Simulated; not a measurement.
# K2F6HNa, r2SCAN: a self-consistent calculation at fixed positions

Program: an electronic-structure code (development build), plane waves with its own PAW datasets. The cell is a known structure type with other elements put in, then strained and with its atoms displaced. It was generated, and needn't be a real material.

## Input

Lengths are in Å, energies in eV and positions fractional. Keys for the starting density, mixing and convergence are left out.

```yaml
crystal:
  lattice:
    - [-0.034509, 3.987525, 4.096392]
    - [4.158628, -0.031893, 4.093776]
    - [4.102411, 3.928692, 0.024324]
  atoms:
    - { symbol: K, position: [0.255074, 0.254801, 0.229939] }
    - { symbol: K, position: [0.735488, 0.770152, 0.719727] }
    - { symbol: F, position: [0.768833, 0.242967, 0.22672] }
    - { symbol: F, position: [0.237714, 0.76553, 0.225991] }
    - { symbol: F, position: [0.231236, 0.774769, 0.75017] }
    - { symbol: F, position: [0.749375, 0.258441, 0.765526] }
    - { symbol: F, position: [0.238683, 0.220157, 0.79782] }
    - { symbol: F, position: [0.779965, 0.739358, 0.228652] }
    - { symbol: H, position: [0.007807, 0.997832, 2.4e-05] }
    - { symbol: Na, position: [0.522294, 0.480833, 0.479701] }
kpoints:
  mp_grid: { grid: [4, 4, 4], shift: [0.5, 0.5, 0.0] }
magnetization:
  spin_polarized: false
scf:
  occupations: { method: fermi_dirac }
  lower_state_search: "off"
hamiltonian:
  pseudopotentials: { kind: paw }
  xc: r2scan
basis:
  ecutwfc: 500
```

## Result

- Free energy: -9447.4903 eV per cell, -944.7490 eV per atom (its zero depends on the PAW datasets)
- Energy extrapolated to zero smearing: -9447.2490 eV per cell
- Valence electrons: 70
- k-points at the start of the run: 32
- Spin: not polarised

Electrons near each atom are the smooth valence density's integral over a sphere (radii in Å: K 1.40, F 0.96, H 0.66, Na 1.40). The spheres may overlap, only waves up to 11 Å⁻¹ are summed, and the values aren't ionic charges.

| Atom | Electrons |
|---|---|
| K 1 | 7.83 |
| K 2 | 7.82 |
| F 3 | 6.59 |
| F 4 | 6.57 |
| F 5 | 6.56 |
| F 6 | 6.57 |
| F 7 | 6.57 |
| F 8 | 6.57 |
| H 9 | 0.24 |
| Na 10 | 8.84 |

Long-wave Fourier components of the smooth valence density, as its integral over the cell times exp(-iG·r), in electrons:

| h k l | d, Å | Re | Im |
|---|---|---|---|
| 1 0 0 | 4.733 | -4.22 | 0.97 |
| 0 1 0 | 4.728 | -4.07 | -0.97 |
| 1 1 1 | 4.679 | -4.31 | -0.76 |
| 0 0 1 | 4.641 | -2.16 | -1.18 |
| 0 1 1 | 4.147 | 7.41 | 0.55 |
| 1 1 0 | 4.083 | 7.92 | -1.51 |
| 1 0 1 | 3.973 | 7.96 | -4.10 |
| 1 2 1 | 2.917 | 5.95 | 0.10 |
| 1 0 -1 | 2.902 | 6.45 | -2.35 |
| 1 -1 0 | 2.902 | 5.80 | -4.48 |
| 2 1 1 | 2.857 | 5.98 | 1.69 |
| 0 1 -1 | 2.838 | 6.23 | -4.71 |
| 1 1 2 | 2.837 | 5.39 | 1.90 |
| 0 2 1 | 2.505 | -10.4 | -2.17 |

This state isn't known to be the ground state.
